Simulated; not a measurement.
# Lu4Zn4, a composed functional: a self-consistent calculation at fixed positions

Program: an electronic-structure code (development build), plane waves with its own PAW datasets. The cell is strained, with displaced atoms. It was generated, and needn't be a real material.

## Input

Lengths are in Å, energies in eV and positions fractional. Keys for the starting density, mixing and convergence are left out.

```yaml
crystal:
  lattice:
    - [3.569506, 0.029377, -3.519743]
    - [0.03264, 7.233596, -0.026115]
    - [3.628304, 0.003263, 3.57854]
  atoms:
    - { symbol: Lu, position: [0.082525, 0.024731, 0.928746] }
    - { symbol: Lu, position: [0.992802, 0.507806, 0.017291] }
    - { symbol: Lu, position: [0.447845, 0.98138, 0.505192] }
    - { symbol: Lu, position: [0.542552, 0.496299, 0.487612] }
    - { symbol: Zn, position: [0.057035, 0.242779, 0.425645] }
    - { symbol: Zn, position: [0.952106, 0.74535, 0.506891] }
    - { symbol: Zn, position: [0.62754, 0.257546, 0.997248] }
    - { symbol: Zn, position: [0.525955, 0.718789, 0.03091] }
kpoints:
  mp_grid: { grid: [4, 3, 4], shift: [0.5, 0.5, 0.5] }
magnetization:
  spin_polarized: false
scf:
  occupations: { method: gaussian, width: 0.0238 }
  lower_state_search: "off"
hamiltonian:
  pseudopotentials: { kind: paw }
  xc:
    exchange: { pbe: { weight: 1.0, kappa: 0.741, mu: 0.1247 } }
    correlation: lyp
basis:
  ecutwfc: 420
```

## Result

- Free energy: -71453.6226 eV per cell, -8931.7028 eV per atom (its zero depends on the PAW datasets)
- Energy extrapolated to zero smearing: -71453.6220 eV per cell
- Valence electrons: 148
- k-points at the start of the run: 24
- Spin: not polarised

Electrons near each atom are the smooth valence density's integral over a sphere (radii in Å: Lu 1.40, Zn 1.40). The spheres may overlap, only waves up to 11 Å⁻¹ are summed, and the values aren't ionic charges.

| Atom | Electrons |
|---|---|
| Lu 1 | 22.88 |
| Lu 2 | 22.92 |
| Lu 3 | 22.89 |
| Lu 4 | 22.85 |
| Zn 5 | 11.34 |
| Zn 6 | 11.28 |
| Zn 7 | 11.31 |
| Zn 8 | 11.28 |

Long-wave Fourier components of the smooth valence density, as its integral over the cell times exp(-iG·r), in electrons:

| h k l | d, Å | Re | Im |
|---|---|---|---|
| 0 1 0 | 7.233 | -2.92 | -0.48 |
| 0 0 1 | 5.096 | -1.23 | -0.13 |
| 1 0 0 | 5.012 | 1.27 | -2.20 |
| 0 1 1 | 4.168 | -5.95 | 8.06 |
| 0 1 -1 | 4.163 | -2.99 | -18.3 |
| 1 1 0 | 4.142 | -1.55 | -29.4 |
| 1 -1 0 | 4.098 | 1.62 | -17.3 |
| 0 2 0 | 3.617 | 37.6 | -6.46 |
| 1 0 1 | 3.598 | 40.6 | 5.90 |
| 1 0 -1 | 3.549 | 33.7 | -2.06 |
| 1 1 1 | 3.234 | 4.67 | 5.62 |
| 1 -1 1 | 3.210 | -2.71 | 9.43 |
| 1 1 -1 | 3.195 | 7.04 | -8.89 |
| 1 -1 -1 | 3.177 | -18.6 | -0.67 |

This state isn't known to be the ground state.
